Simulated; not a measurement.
# In5AgSe8, a composed functional: a self-consistent calculation at fixed positions

Program: an electronic-structure code (development build), plane waves with its own PAW datasets. The cell matches entry 1509418 of the Crystallography Open Database, at 1.016 times its volume per atom.

## Input

Lengths are in Å, energies in eV and positions fractional. Keys for the starting density, mixing and convergence are left out.

```yaml
crystal:
  lattice:
    - [5.82442127, 0.0, 0.0]
    - [0.0, 5.82442127, 0.0]
    - [0.0, 0.0, 11.68453262]
  atoms:
    - { symbol: In, position: [0.0, 0.5, 0.25013] }
    - { symbol: In, position: [0.5, 0.0, 0.74987] }
    - { symbol: In, position: [0.0, 0.5, 0.74987] }
    - { symbol: In, position: [0.5, 0.0, 0.25013] }
    - { symbol: Ag, position: [0.0, 0.0, 0.5] }
    - { symbol: In, position: [0.5, 0.5, 0.0] }
    - { symbol: Se, position: [0.22834, 0.22834, 0.11225] }
    - { symbol: Se, position: [0.22834, 0.77166, 0.88775] }
    - { symbol: Se, position: [0.77166, 0.77166, 0.11225] }
    - { symbol: Se, position: [0.77166, 0.22834, 0.88775] }
    - { symbol: Se, position: [0.72177, 0.72177, 0.61414] }
    - { symbol: Se, position: [0.72177, 0.27823, 0.38586] }
    - { symbol: Se, position: [0.27823, 0.27823, 0.61414] }
    - { symbol: Se, position: [0.27823, 0.72177, 0.38586] }
kpoints:
  mp_grid: { grid: [3, 3, 2], shift: [0.0, 0.0, 0.0] }
magnetization:
  spin_polarized: false
scf:
  occupations: { method: fermi_dirac }
  lower_state_search: "off"
hamiltonian:
  pseudopotentials: { kind: paw }
  xc:
    exchange: { pbe: { weight: 1.0, kappa: 1.231, mu: 0.2536 } }
    correlation: pbe
basis:
  ecutwfc: 420
```

## Result

- Free energy: -79730.4220 eV per cell, -5695.0301 eV per atom (its zero depends on the PAW datasets)
- Energy extrapolated to zero smearing: -79730.4064 eV per cell
- Valence electrons: 212
- k-points at the start of the run: 6
- Spin: not polarised

Electrons near each atom are the smooth valence density's integral over a sphere (radii in Å: In 1.40, Ag 1.40, Se 1.40). The spheres may overlap, only waves up to 11 Å⁻¹ are summed, and the values aren't ionic charges.

| Atom | Electrons |
|---|---|
| In 1 | 11.49 |
| In 2 | 11.49 |
| In 3 | 11.49 |
| In 4 | 11.49 |
| Ag 5 | 18.07 |
| In 6 | 11.52 |
| Se 7 | 15.09 |
| Se 8 | 15.09 |
| Se 9 | 15.09 |
| Se 10 | 15.09 |
| Se 11 | 15.03 |
| Se 12 | 15.03 |
| Se 13 | 15.03 |
| Se 14 | 15.03 |

Long-wave Fourier components of the smooth valence density, as its integral over the cell times exp(-iG·r), in electrons:

| h k l | d, Å | Re | Im |
|---|---|---|---|
| 0 0 1 | 11.684 | -5.74 | 0.00 |
| 0 0 2 | 5.842 | 1.11 | 0.00 |
| 0 1 0 | 5.824 | 3.66 | 0.00 |
| 1 0 0 | 5.824 | 3.66 | 0.00 |
| 0 1 1 | 5.213 | -13.6 | 0.00 |
| 0 1 -1 | 5.213 | -13.6 | 0.00 |
| 1 0 1 | 5.213 | -13.6 | 0.00 |
| 1 0 -1 | 5.213 | -13.6 | 0.00 |
| 0 1 2 | 4.125 | 5.76 | 0.00 |
| 0 1 -2 | 4.125 | 5.76 | 0.00 |
| 1 0 2 | 4.125 | 5.76 | 0.00 |
| 1 0 -2 | 4.125 | 5.76 | 0.00 |
| 1 1 0 | 4.119 | -10.1 | 0.00 |
| 1 -1 0 | 4.119 | -10.1 | 0.00 |

This state isn't known to be the ground state.
